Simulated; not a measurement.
# La4Pb2Zn10, r2SCAN: a self-consistent calculation at fixed positions

Program: an electronic-structure code (development build), plane waves with its own PAW datasets. The cell is strained, with displaced atoms. It was generated, and needn't be a real material.

## Input

Lengths are in Å, energies in eV and positions fractional. Keys for the starting density, mixing and convergence are left out.

```yaml
crystal:
  lattice:
    - [4.706326, -0.002102, -0.000706]
    - [2.357048, -8.687438, -0.010431]
    - [0.001422, -0.01098, -9.445875]
  atoms:
    - { symbol: La, position: [0.802191, 0.420402, 0.734584] }
    - { symbol: La, position: [0.197109, 0.578807, 0.268106] }
    - { symbol: La, position: [0.987773, 0.002776, 0.995534] }
    - { symbol: La, position: [0.013807, 0.983338, 0.512986] }
    - { symbol: Pb, position: [0.369964, 0.119164, 0.748142] }
    - { symbol: Pb, position: [0.54657, 0.881971, 0.240974] }
    - { symbol: Zn, position: [0.158733, 0.623994, 0.900002] }
    - { symbol: Zn, position: [0.869468, 0.374837, 0.376993] }
    - { symbol: Zn, position: [0.882118, 0.370259, 0.12222] }
    - { symbol: Zn, position: [0.200081, 0.632064, 0.60683] }
    - { symbol: Zn, position: [0.343922, 0.306093, 0.973747] }
    - { symbol: Zn, position: [0.661491, 0.697701, 0.479931] }
    - { symbol: Zn, position: [0.63644, 0.671659, 0.021384] }
    - { symbol: Zn, position: [0.342797, 0.323207, 0.509952] }
    - { symbol: Zn, position: [0.624737, 0.785237, 0.754699] }
    - { symbol: Zn, position: [0.359451, 0.226402, 0.273234] }
kpoints:
  mp_grid: { grid: [4, 2, 2], shift: [0.5, 0.5, 0.5] }
magnetization:
  spin_polarized: false
scf:
  occupations: { method: gaussian, width: 0.0183 }
  lower_state_search: "off"
hamiltonian:
  pseudopotentials: { kind: paw }
  xc: r2scan
basis:
  ecutwfc: 500
```

## Result

- Free energy: -82162.8468 eV per cell, -5135.1779 eV per atom (its zero depends on the PAW datasets)
- Energy extrapolated to zero smearing: -82162.8467 eV per cell
- Valence electrons: 192
- k-points at the start of the run: 8
- Spin: not polarised

Electrons near each atom are the smooth valence density's integral over a sphere (radii in Å: La 1.40, Pb 1.40, Zn 1.40). The spheres may overlap, only waves up to 11 Å⁻¹ are summed, and the values aren't ionic charges.

| Atom | Electrons |
|---|---|
| La 1 | 8.14 |
| La 2 | 8.19 |
| La 3 | 8.08 |
| La 4 | 8.09 |
| Pb 5 | 12.21 |
| Pb 6 | 12.18 |
| Zn 7 | 11.18 |
| Zn 8 | 11.39 |
| Zn 9 | 11.29 |
| Zn 10 | 11.24 |
| Zn 11 | 11.19 |
| Zn 12 | 11.26 |
| Zn 13 | 11.21 |
| Zn 14 | 11.32 |
| Zn 15 | 11.11 |
| Zn 16 | 11.24 |

Long-wave Fourier components of the smooth valence density, as its integral over the cell times exp(-iG·r), in electrons:

| h k l | d, Å | Re | Im |
|---|---|---|---|
| 0 0 1 | 9.446 | -2.59 | -1.29 |
| 0 1 0 | 8.686 | -24.6 | 0.56 |
| 0 1 1 | 6.401 | -11.8 | 3.33 |
| 0 1 -1 | 6.386 | 13.8 | -3.34 |
| 0 0 2 | 4.723 | 4.48 | 3.23 |
| 1 1 0 | 4.544 | -35.3 | -6.80 |
| 1 0 0 | 4.542 | -13.2 | -9.90 |
| 0 2 0 | 4.343 | -25.7 | 2.53 |
| 0 1 2 | 4.153 | -10.8 | 1.84 |
| 0 1 -2 | 4.145 | -18.5 | 5.46 |
| 1 1 1 | 4.096 | -10.3 | 1.72 |
| 1 0 -1 | 4.094 | -7.42 | 4.03 |
| 1 1 -1 | 4.093 | 9.93 | -5.95 |
| 1 0 1 | 4.093 | 9.41 | 0.24 |

This state isn't known to be the ground state.
